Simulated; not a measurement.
# Ca4Au4Ag4, a composed functional: a self-consistent calculation at fixed positions

Program: an electronic-structure code (development build), plane waves with its own PAW datasets. The cell is a known structure type with other elements put in, at an estimated volume. It was generated, and needn't be a real material.

## Input

Lengths are in Å, energies in eV and positions fractional. Keys for the starting density, mixing and convergence are left out.

```yaml
crystal:
  lattice:
    - [7.376735, 0.0, 0.0]
    - [0.0, 4.392737, 0.0]
    - [0.0, 0.0, 8.032296]
  atoms:
    - { symbol: Ca, position: [0.0173, 0.25, 0.6967] }
    - { symbol: Ca, position: [0.4827, 0.75, 0.1967] }
    - { symbol: Ca, position: [0.5173, 0.25, 0.8033] }
    - { symbol: Ca, position: [0.9827, 0.75, 0.3033] }
    - { symbol: Au, position: [0.2592, 0.25, 0.3887] }
    - { symbol: Au, position: [0.2408, 0.75, 0.8887] }
    - { symbol: Au, position: [0.7592, 0.25, 0.1113] }
    - { symbol: Au, position: [0.7408, 0.75, 0.6113] }
    - { symbol: Ag, position: [0.144, 0.25, 0.0661] }
    - { symbol: Ag, position: [0.356, 0.75, 0.5661] }
    - { symbol: Ag, position: [0.644, 0.25, 0.4339] }
    - { symbol: Ag, position: [0.856, 0.75, 0.9339] }
kpoints:
  mp_grid: { grid: [3, 4, 3], shift: [0.0, 0.5, 0.5] }
magnetization:
  spin_polarized: false
scf:
  occupations: { method: methfessel_paxton, width: 0.195 }
  lower_state_search: "off"
hamiltonian:
  pseudopotentials: { kind: paw }
  xc: { exchange: b88, correlation: lda }
basis:
  ecutwfc: 420
```

## Result

- Free energy: -91160.8009 eV per cell, -7596.7334 eV per atom (its zero depends on the PAW datasets)
- Energy extrapolated to zero smearing: -91160.8073 eV per cell
- Valence electrons: 192
- k-points at the start of the run: 8
- Spin: not polarised

Electrons near each atom are the smooth valence density's integral over a sphere (radii in Å: Ca 1.40, Au 1.40, Ag 1.40). The spheres may overlap, only waves up to 11 Å⁻¹ are summed, and the values aren't ionic charges.

| Atom | Electrons |
|---|---|
| Ca 1 | 8.46 |
| Ca 2 | 8.46 |
| Ca 3 | 8.46 |
| Ca 4 | 8.46 |
| Au 5 | 17.98 |
| Au 6 | 17.98 |
| Au 7 | 17.98 |
| Au 8 | 17.98 |
| Ag 9 | 18.21 |
| Ag 10 | 18.21 |
| Ag 11 | 18.21 |
| Ag 12 | 18.21 |

Long-wave Fourier components of the smooth valence density, as its integral over the cell times exp(-iG·r), in electrons:

| h k l | d, Å | Re | Im |
|---|---|---|---|
| 1 0 1 | 5.433 | 30.0 | 0.00 |
| 1 0 -1 | 5.433 | 30.0 | 0.00 |
| 0 0 2 | 4.016 | 28.7 | 0.00 |
| 0 1 1 | 3.854 | -34.8 | 0.00 |
| 0 1 -1 | 3.854 | 34.8 | 0.00 |
| 2 0 0 | 3.688 | -42.7 | 0.00 |
| 1 0 2 | 3.527 | 18.1 | 0.00 |
| 1 0 -2 | 3.527 | -18.1 | 0.00 |
| 1 1 1 | 3.416 | 1.00 | 0.00 |
| 1 1 -1 | 3.416 | 1.00 | 0.00 |
| 1 -1 1 | 3.416 | -1.00 | 0.00 |
| 1 -1 -1 | 3.416 | -1.00 | 0.00 |
| 2 0 1 | 3.352 | -12.7 | 0.00 |
| 2 0 -1 | 3.352 | 12.7 | 0.00 |

This state isn't known to be the ground state.
